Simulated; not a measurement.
# SBSc3, BLYP: a self-consistent calculation at fixed positions

Program: an electronic-structure code (development build), plane waves with its own PAW datasets. The cell is a known structure type with other elements put in, at an estimated volume. It was generated, and needn't be a real material.

## Input

Lengths are in Å, energies in eV and positions fractional. Keys for the starting density, mixing and convergence are left out.

```yaml
crystal:
  lattice:
    - [4.441416, 0.0, 0.0]
    - [0.0, 4.441416, 0.0]
    - [0.0, 0.0, 4.441416]
  atoms:
    - { symbol: S, position: [0.0, 0.0, 0.0] }
    - { symbol: B, position: [0.5, 0.5, 0.5] }
    - { symbol: Sc, position: [0.0, 0.5, 0.5] }
    - { symbol: Sc, position: [0.5, 0.0, 0.5] }
    - { symbol: Sc, position: [0.5, 0.5, 0.0] }
kpoints:
  mp_grid: { grid: [4, 4, 4], shift: [0.5, 0.5, 0.5] }
magnetization:
  spin_polarized: false
scf:
  occupations: { method: cold, width: 0.0405 }
  lower_state_search: "off"
hamiltonian:
  pseudopotentials: { kind: paw }
  xc: blyp
basis:
  ecutwfc: 420
```

## Result

- Free energy: -7490.5268 eV per cell, -1498.1054 eV per atom (its zero depends on the PAW datasets)
- Energy extrapolated to zero smearing: -7490.5262 eV per cell
- Valence electrons: 42
- k-points at the start of the run: 4
- Spin: not polarised

Electrons near each atom are the smooth valence density's integral over a sphere (radii in Å: S 1.32, B 1.15, Sc 1.40). The spheres may overlap, only waves up to 11 Å⁻¹ are summed, and the values aren't ionic charges.

| Atom | Electrons |
|---|---|
| S 1 | 5.21 |
| B 2 | 3.21 |
| Sc 3 | 9.81 |
| Sc 4 | 9.81 |
| Sc 5 | 9.81 |

Long-wave Fourier components of the smooth valence density, as its integral over the cell times exp(-iG·r), in electrons:

| h k l | d, Å | Re | Im |
|---|---|---|---|
| 0 0 1 | 4.441 | -6.55 | 0.00 |
| 0 1 0 | 4.441 | -6.55 | 0.00 |
| 1 0 0 | 4.441 | -6.55 | 0.00 |
| 0 1 1 | 3.141 | -1.95 | 0.00 |
| 0 1 -1 | 3.141 | -1.95 | 0.00 |
| 1 0 1 | 3.141 | -1.95 | 0.00 |
| 1 0 -1 | 3.141 | -1.95 | 0.00 |
| 1 1 0 | 3.141 | -1.95 | 0.00 |
| 1 -1 0 | 3.141 | -1.95 | 0.00 |
| 1 1 1 | 2.564 | 17.3 | 0.00 |
| 1 1 -1 | 2.564 | 17.3 | 0.00 |
| 1 -1 1 | 2.564 | 17.3 | 0.00 |
| 1 -1 -1 | 2.564 | 17.3 | 0.00 |
| 0 0 2 | 2.221 | 16.1 | 0.00 |

This state isn't known to be the ground state.
